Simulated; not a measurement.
# La2O2TeF, PBE: a self-consistent calculation at fixed positions

Program: an electronic-structure code (development build), plane waves with its own PAW datasets. The cell is a crystal's, with a point defect. It was generated, and needn't be a real material.

## Input

Lengths are in Å, energies in eV and positions fractional. Keys for the starting density, mixing and convergence are left out.

```yaml
crystal:
  lattice:
    - [0.073296, 4.351186, 0.001423]
    - [4.146976, 0.073296, -0.027956]
    - [2.154588, 2.209979, -6.990942]
  atoms:
    - { symbol: La, position: [0.331059, 0.34807, 0.30968] }
    - { symbol: La, position: [0.684218, 0.693731, 0.671421] }
    - { symbol: O, position: [0.765692, 0.252189, 0.498321] }
    - { symbol: O, position: [0.268162, 0.750013, 0.505483] }
    - { symbol: Te, position: [0.028443, 0.005229, 0.010228] }
    - { symbol: F, position: [0.031933, 0.454446, 0.01044] }
kpoints:
  mp_grid: { grid: [4, 5, 3], shift: [0.5, 0.0, 0.0] }
magnetization:
  spin_polarized: false
scf:
  occupations: { method: fermi_dirac }
  lower_state_search: "off"
hamiltonian:
  pseudopotentials: { kind: paw }
  xc: pbe
total_charge: -1
basis:
  ecutwfc: 420
```

## Result

- Free energy: -21418.5029 eV per cell, -3569.7505 eV per atom (its zero depends on the PAW datasets)
- Energy extrapolated to zero smearing: -21418.4419 eV per cell
- Valence electrons: 58
- k-points at the start of the run: 30
- Spin: not polarised

Electrons near each atom are the smooth valence density's integral over a sphere (radii in Å: La 1.40, O 0.95, Te 1.40, F 0.96). The spheres may overlap, only waves up to 11 Å⁻¹ are summed, and the values aren't ionic charges.

| Atom | Electrons |
|---|---|
| La 1 | 8.29 |
| La 2 | 8.34 |
| O 3 | 5.68 |
| O 4 | 5.66 |
| Te 5 | 14.54 |
| F 6 | 6.85 |

Long-wave Fourier components of the smooth valence density, as its integral over the cell times exp(-iG·r), in electrons:

| h k l | d, Å | Re | Im |
|---|---|---|---|
| 0 0 1 | 6.977 | 2.00 | -1.66 |
| 1 0 0 | 4.153 | 11.9 | -3.05 |
| 1 0 1 | 4.151 | 9.84 | -4.57 |
| 0 1 1 | 3.988 | -1.58 | -1.90 |
| 0 1 0 | 3.959 | 0.36 | -1.29 |
| 0 0 2 | 3.489 | 19.7 | -3.13 |
| 1 0 -1 | 3.178 | 23.8 | -2.79 |
| 1 0 2 | 3.175 | 22.6 | -4.05 |
| 0 1 2 | 3.115 | 13.0 | -2.47 |
| 0 1 -1 | 3.075 | 13.0 | -3.11 |
| 1 1 1 | 3.054 | 2.84 | -2.50 |
| 1 -1 0 | 2.950 | 3.38 | 2.64 |
| 1 1 2 | 2.807 | 10.1 | -3.73 |
| 1 1 0 | 2.788 | 7.96 | -2.48 |

This state isn't known to be the ground state.
